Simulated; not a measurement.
# SeCl3, r2SCAN: a self-consistent calculation at fixed positions

Program: an electronic-structure code (development build), plane waves with its own PAW datasets. The system is an isolated atom, molecule or cluster in a periodic box.

## Input

Lengths are in Å, energies in eV and positions fractional. Keys for the starting density, mixing and convergence are left out.

```yaml
crystal:
  lattice:
    - [11.971953, 0.0, 0.0]
    - [0.0, 11.971953, 0.0]
    - [0.0, 0.0, 11.971953]
  atoms:
    - { symbol: Se, position: [0.5, 0.5, 0.5] }
    - { symbol: Cl, position: [0.670270809, 0.5, 0.569950111] }
    - { symbol: Cl, position: [0.414864595, 0.647458846, 0.569950111] }
    - { symbol: Cl, position: [0.414864595, 0.352541154, 0.569950111] }
kpoints:
  mp_grid: { grid: [1, 1, 1], shift: [0.0, 0.0, 0.0] }
magnetization:
  spin_polarized: true
scf:
  occupations: { method: cold, width: 0.1033 }
hamiltonian:
  pseudopotentials: { kind: paw }
  xc: r2scan
basis:
  ecutwfc: 500
```

## Result

- Free energy: -8729.0211 eV per cell, -2182.2553 eV per atom (its zero depends on the PAW datasets)
- Energy extrapolated to zero smearing: -8729.0211 eV per cell
- Valence electrons: 37
- k-points at the start of the run: 1
- Spin: collinear
- Total spin moment of the cell: about 1.0 μB

Electrons near each atom are the smooth valence density's integral over a sphere (radii in Å: Se 1.40, Cl 1.28). The spheres may overlap, only waves up to 11 Å⁻¹ are summed, and the values aren't ionic charges. The spin moments are the program's own, from other spheres that don't overlap.

| Atom | Electrons | Spin moment, μB |
|---|---|---|
| Se 1 | 15.05 | 0.26 |
| Cl 2 | 6.19 | 0.12 |
| Cl 3 | 6.19 | 0.12 |
| Cl 4 | 6.19 | 0.12 |

Long-wave Fourier components of the smooth valence density, as its integral over the cell times exp(-iG·r), in electrons:

| h k l | d, Å | Re | Im |
|---|---|---|---|
| 0 0 1 | 11.972 | -33.6 | 8.64 |
| 0 1 0 | 11.972 | -30.2 | 0.00 |
| 1 0 0 | 11.972 | -30.2 | -0.95 |
| 0 1 1 | 8.465 | 27.7 | -6.08 |
| 0 1 -1 | 8.465 | 27.7 | 6.08 |
| 1 0 1 | 8.465 | 28.1 | -5.26 |
| 1 0 -1 | 8.465 | 27.3 | 6.91 |
| 1 1 0 | 8.465 | 24.6 | -1.69 |
| 1 -1 0 | 8.465 | 24.6 | -1.69 |
| 1 1 1 | 6.912 | -22.2 | 5.49 |
| 1 1 -1 | 6.912 | -23.5 | -2.55 |
| 1 -1 1 | 6.912 | -22.2 | 5.49 |
| 1 -1 -1 | 6.912 | -23.5 | -2.55 |
| 0 0 2 | 5.986 | 25.3 | -13.6 |

This state isn't known to be the ground state.
